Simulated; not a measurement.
# Lu4Cu20, r2SCAN +U: a self-consistent calculation at fixed positions

Program: an electronic-structure code (development build), plane waves with its own PAW datasets. The cell is strained, with displaced atoms. It was generated, and needn't be a real material.

## Input

Lengths are in Å, energies in eV and positions fractional. Keys for the starting density, mixing and convergence are left out.

```yaml
crystal:
  lattice:
    - [-6.977164, -0.056458, 0.077805]
    - [-0.077805, -0.361761, 6.956138]
    - [3.506138, 6.568976, 3.077405]
  atoms:
    - { symbol: Lu, position: [0.024102, 0.00932, 0.010875] }
    - { symbol: Lu, position: [0.496093, 0.454539, 0.027032] }
    - { symbol: Lu, position: [0.778793, 0.742296, 0.50609] }
    - { symbol: Lu, position: [0.220905, 0.235177, 0.497553] }
    - { symbol: Cu, position: [0.669183, 0.29164, 0.609748] }
    - { symbol: Cu, position: [0.17528, 0.824941, 0.626249] }
    - { symbol: Cu, position: [0.936366, 0.546979, 0.152016] }
    - { symbol: Cu, position: [0.440625, 0.065134, 0.125846] }
    - { symbol: Cu, position: [0.839509, 0.440078, 0.885257] }
    - { symbol: Cu, position: [0.318869, 0.962528, 0.890011] }
    - { symbol: Cu, position: [0.571744, 0.170137, 0.370323] }
    - { symbol: Cu, position: [0.056556, 0.673601, 0.376654] }
    - { symbol: Cu, position: [0.792479, 0.391601, 0.389005] }
    - { symbol: Cu, position: [0.307727, 0.94882, 0.343152] }
    - { symbol: Cu, position: [0.559984, 0.150001, 0.870906] }
    - { symbol: Cu, position: [0.065926, 0.664279, 0.882466] }
    - { symbol: Cu, position: [0.910526, 0.069646, 0.610911] }
    - { symbol: Cu, position: [0.427597, 0.568094, 0.603437] }
    - { symbol: Cu, position: [0.721197, 0.814303, 0.12454] }
    - { symbol: Cu, position: [0.194663, 0.303967, 0.128072] }
    - { symbol: Cu, position: [0.884483, 0.113864, 0.260383] }
    - { symbol: Cu, position: [0.356806, 0.626106, 0.273458] }
    - { symbol: Cu, position: [0.63316, 0.898491, 0.747835] }
    - { symbol: Cu, position: [0.131777, 0.38717, 0.739007] }
kpoints:
  mp_grid: { grid: [3, 3, 3], shift: [0.5, 0.0, 0.5] }
magnetization:
  spin_polarized: false
scf:
  occupations: { method: fermi_dirac }
  lower_state_search: "off"
hamiltonian:
  pseudopotentials: { kind: paw }
  xc: r2scan
  hubbard:
    projectors: all-electron-ortho-atomic
    sites: [{ species: Cu, l: d, u_eff: 3.41 }]
basis:
  ecutwfc: 500
```

## Result

- Free energy: -191592.0263 eV per cell, -7983.0011 eV per atom (its zero depends on the PAW datasets)
- Energy extrapolated to zero smearing: -191591.8960 eV per cell
- Valence electrons: 480
- k-points at the start of the run: 14
- Spin: not polarised

Electrons near each atom are the smooth valence density's integral over a sphere (radii in Å: Lu 1.40, Cu 1.40). The spheres may overlap, only waves up to 11 Å⁻¹ are summed, and the values aren't ionic charges.

| Atom | Electrons |
|---|---|
| Lu 1 | 23.04 |
| Lu 2 | 23.01 |
| Lu 3 | 22.99 |
| Lu 4 | 23.00 |
| Cu 5 | 19.13 |
| Cu 6 | 18.84 |
| Cu 7 | 19.11 |
| Cu 8 | 19.43 |
| Cu 9 | 18.83 |
| Cu 10 | 19.14 |
| Cu 11 | 19.47 |
| Cu 12 | 19.17 |
| Cu 13 | 19.18 |
| Cu 14 | 19.02 |
| Cu 15 | 18.98 |
| Cu 16 | 18.87 |
| Cu 17 | 19.16 |
| Cu 18 | 18.75 |
| Cu 19 | 18.94 |
| Cu 20 | 19.09 |
| Cu 21 | 18.60 |
| Cu 22 | 18.56 |
| Cu 23 | 18.51 |
| Cu 24 | 18.52 |

Eigenvalues of the Hubbard occupation matrices (for one spin):

- Cu 5 3d: 0.98 0.98 0.98 0.98 0.98
- Cu 6 3d: 0.97 0.98 0.98 0.98 0.98
- Cu 7 3d: 0.98 0.98 0.98 0.98 0.99
- Cu 8 3d: 0.97 0.98 0.98 0.98 0.98
- Cu 9 3d: 0.98 0.98 0.98 0.98 0.98
- Cu 10 3d: 0.97 0.98 0.98 0.98 0.99
- Cu 11 3d: 0.98 0.98 0.98 0.98 0.98
- Cu 12 3d: 0.97 0.98 0.98 0.98 0.99
- Cu 13 3d: 0.98 0.98 0.98 0.98 0.98
- Cu 14 3d: 0.97 0.98 0.98 0.98 0.98
- Cu 15 3d: 0.98 0.98 0.98 0.98 0.99
- Cu 16 3d: 0.98 0.98 0.98 0.98 0.98
- Cu 17 3d: 0.98 0.98 0.98 0.98 0.98
- Cu 18 3d: 0.98 0.98 0.98 0.98 0.99
- Cu 19 3d: 0.98 0.98 0.98 0.98 0.99
- Cu 20 3d: 0.97 0.98 0.98 0.98 0.98
- Cu 21 3d: 0.98 0.98 0.98 0.98 0.98
- Cu 22 3d: 0.98 0.98 0.98 0.98 0.98
- Cu 23 3d: 0.98 0.98 0.98 0.98 0.98
- Cu 24 3d: 0.98 0.98 0.98 0.98 0.98

Long-wave Fourier components of the smooth valence density, as the integral over the cell of the density times exp(-iG·r), in electrons:

| h k l | d, Å | Re | Im |
|---|---|---|---|
| 0 0 1 | 6.693 | -7.84 | -14.8 |
| 0 1 0 | 6.434 | 12.9 | -18.4 |
| 1 0 -1 | 6.224 | -1.72 | -9.68 |
| 1 0 0 | 6.149 | 12.2 | -3.04 |
| 0 1 1 | 5.903 | 2.53 | -0.78 |
| 1 1 0 | 4.967 | -9.98 | 17.0 |
| 1 -1 -1 | 4.864 | 8.32 | -5.99 |
| 1 1 -1 | 4.164 | -22.5 | -13.0 |
| 1 -1 0 | 4.059 | -23.2 | -28.8 |
| 0 1 -1 | 3.945 | 7.47 | -5.26 |
| 1 1 1 | 3.834 | -36.3 | 7.42 |
| 1 -1 -2 | 3.821 | 7.74 | 41.0 |
| 1 0 -2 | 3.784 | 0.61 | 3.48 |
| 1 0 1 | 3.734 | -7.16 | -9.81 |

This state isn't known to be the ground state.
